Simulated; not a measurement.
# Yb2O4V, a composed functional: a self-consistent calculation at fixed positions

Program: an electronic-structure code (development build), plane waves with its own PAW datasets. The cell is a known structure type with other elements put in, at an estimated volume. It was generated, and needn't be a real material.

## Input

Lengths are in Å, energies in eV and positions fractional. Keys for the starting density, mixing and convergence are left out.

```yaml
crystal:
  lattice:
    - [0.0, 3.582867, 0.0]
    - [3.582867, 0.0, 0.0]
    - [1.791433, 1.791433, -5.718311]
  atoms:
    - { symbol: Yb, position: [0.356, 0.356, 0.288] }
    - { symbol: Yb, position: [0.644, 0.644, 0.712] }
    - { symbol: O, position: [0.5, 0.0, 0.0] }
    - { symbol: O, position: [0.0, 0.5, 0.0] }
    - { symbol: V, position: [0.0, 0.0, 0.0] }
    - { symbol: O, position: [0.166, 0.166, 0.668] }
    - { symbol: O, position: [0.834, 0.834, 0.332] }
kpoints:
  mp_grid: { grid: [5, 5, 3], shift: [0.5, 0.5, 0.5] }
magnetization:
  spin_polarized: false
scf:
  occupations: { method: cold, width: 0.0504 }
  lower_state_search: "off"
hamiltonian:
  pseudopotentials: { kind: paw }
  xc: { exchange: b88, correlation: lyp }
basis:
  ecutwfc: 420
```

## Result

- Free energy: -32841.5231 eV per cell, -4691.6462 eV per atom (its zero depends on the PAW datasets)
- Energy extrapolated to zero smearing: -32841.5233 eV per cell
- Valence electrons: 85
- k-points at the start of the run: 24
- Spin: not polarised

Electrons near each atom are the smooth valence density's integral over a sphere (radii in Å: Yb 1.40, O 0.95, V 1.40). The spheres may overlap, only waves up to 11 Å⁻¹ are summed, and the values aren't ionic charges.

| Atom | Electrons |
|---|---|
| Yb 1 | 22.31 |
| Yb 2 | 22.31 |
| O 3 | 5.97 |
| O 4 | 5.97 |
| V 5 | 14.98 |
| O 6 | 5.79 |
| O 7 | 5.79 |

Long-wave Fourier components of the smooth valence density, as its integral over the cell times exp(-iG·r), in electrons:

| h k l | d, Å | Re | Im |
|---|---|---|---|
| 0 0 1 | 5.718 | 6.83 | 0.00 |
| 0 1 0 | 3.419 | -7.95 | 0.00 |
| 0 1 1 | 3.419 | -7.95 | 0.00 |
| 1 0 0 | 3.419 | -7.95 | 0.00 |
| 1 0 1 | 3.419 | -7.95 | 0.00 |
| 0 0 2 | 2.859 | -16.2 | 0.00 |
| 0 1 2 | 2.611 | 26.7 | 0.00 |
| 0 1 -1 | 2.611 | 26.7 | 0.00 |
| 1 0 2 | 2.611 | 26.7 | 0.00 |
| 1 0 -1 | 2.611 | 26.7 | 0.00 |
| 1 1 1 | 2.534 | 36.9 | 0.00 |
| 1 -1 0 | 2.534 | 36.9 | 0.00 |
| 1 1 2 | 2.316 | -10.8 | 0.00 |
| 1 1 0 | 2.316 | -10.8 | 0.00 |

This state isn't known to be the ground state.
